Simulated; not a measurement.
# V2F6, r2SCAN with spin-orbit coupling: a self-consistent calculation at fixed positions

Program: an electronic-structure code (development build), plane waves with its own PAW datasets. The cell is strained, with displaced atoms. It was generated, and needn't be a real material.

## Input

Lengths are in Å, energies in eV and positions fractional. Keys for the starting density, mixing and convergence are left out.

```yaml
crystal:
  lattice:
    - [5.288526, 0.001734, 0.016763]
    - [-2.642761, 4.599393, -0.029141]
    - [-2.629233, 1.511773, 4.628893]
  atoms:
    - { symbol: V, position: [0.008623, 0.978841, 2.9e-05], spin: 2, spin_axis: [0.99999, 0.00033, 0.00317] }
    - { symbol: V, position: [0.463541, 0.49808, 0.501042], spin: 2, spin_axis: [0.99999, 0.00033, 0.00317] }
    - { symbol: F, position: [0.668478, 0.771617, 0.74223] }
    - { symbol: F, position: [0.260177, 0.149548, 0.771287] }
    - { symbol: F, position: [0.871244, 0.36632, 0.748466] }
    - { symbol: F, position: [0.323892, 0.271114, 0.194368] }
    - { symbol: F, position: [0.731156, 0.881664, 0.246087] }
    - { symbol: F, position: [0.158022, 0.62665, 0.291777] }
kpoints:
  mp_grid: { grid: [4, 4, 4], shift: [0.0, 0.0, 0.0] }
magnetization:
  noncollinear: true
  spin_orbit: true
scf:
  occupations: { method: fermi_dirac }
hamiltonian:
  pseudopotentials: { kind: paw_fr }
  xc: r2scan
basis:
  ecutwfc: 500
```

## Result

- Free energy: -10697.9329 eV per cell, -1337.2416 eV per atom (its zero depends on the PAW datasets)
- Energy extrapolated to zero smearing: -10697.9212 eV per cell
- Valence electrons: 68
- k-points at the start of the run: 64
- Spin: spinor wavefunctions
- Total spin moment of the cell: about (4.0, 0.0, 0.0) μB

Electrons near each atom are the smooth valence density's integral over a sphere (radii in Å: V 1.40, F 0.96). The spheres may overlap, only waves up to 11 Å⁻¹ are summed, and the values aren't ionic charges. The spin moments are the program's own, under a smooth weight round each atom that overlaps its neighbours', so an atom can show some of a neighbour's spin and they needn't add up to the total.

| Atom | Electrons | Spin moment (x, y, z), μB |
|---|---|---|
| V 1 | 12.54 | 1.72, 0.00, 0.01 |
| V 2 | 12.64 | 1.73, 0.00, 0.01 |
| F 3 | 6.77 | 0.22, 0.00, 0.00 |
| F 4 | 6.79 | 0.22, 0.00, 0.00 |
| F 5 | 6.70 | 0.09, 0.00, 0.00 |
| F 6 | 6.74 | 0.15, 0.00, 0.00 |
| F 7 | 6.70 | 0.08, 0.00, 0.00 |
| F 8 | 6.82 | 0.29, 0.00, 0.00 |

Long-wave Fourier components of the smooth valence density, as its integral over the cell times exp(-iG·r), in electrons:

| h k l | d, Å | Re | Im |
|---|---|---|---|
| 0 0 1 | 4.644 | 1.18 | 0.63 |
| 0 1 0 | 4.380 | -0.31 | 0.10 |
| 1 0 0 | 4.358 | 0.99 | -3.56 |
| 1 -1 -1 | 4.341 | -0.13 | -5.70 |
| 1 -1 0 | 3.847 | 25.0 | 4.46 |
| 1 0 -1 | 3.829 | 24.3 | -0.84 |
| 0 1 1 | 3.823 | 25.9 | -2.11 |
| 0 1 -1 | 2.789 | 11.5 | -2.90 |
| 1 0 1 | 2.775 | 7.06 | 0.81 |
| 1 -1 -2 | 2.760 | 10.1 | 1.58 |
| 1 1 0 | 2.654 | -0.94 | 3.83 |
| 1 -2 -1 | 2.652 | -0.57 | -1.14 |
| 2 -1 -1 | 2.644 | 3.99 | 0.62 |
| 1 -1 1 | 2.392 | 6.41 | -3.78 |

This state isn't known to be the ground state.
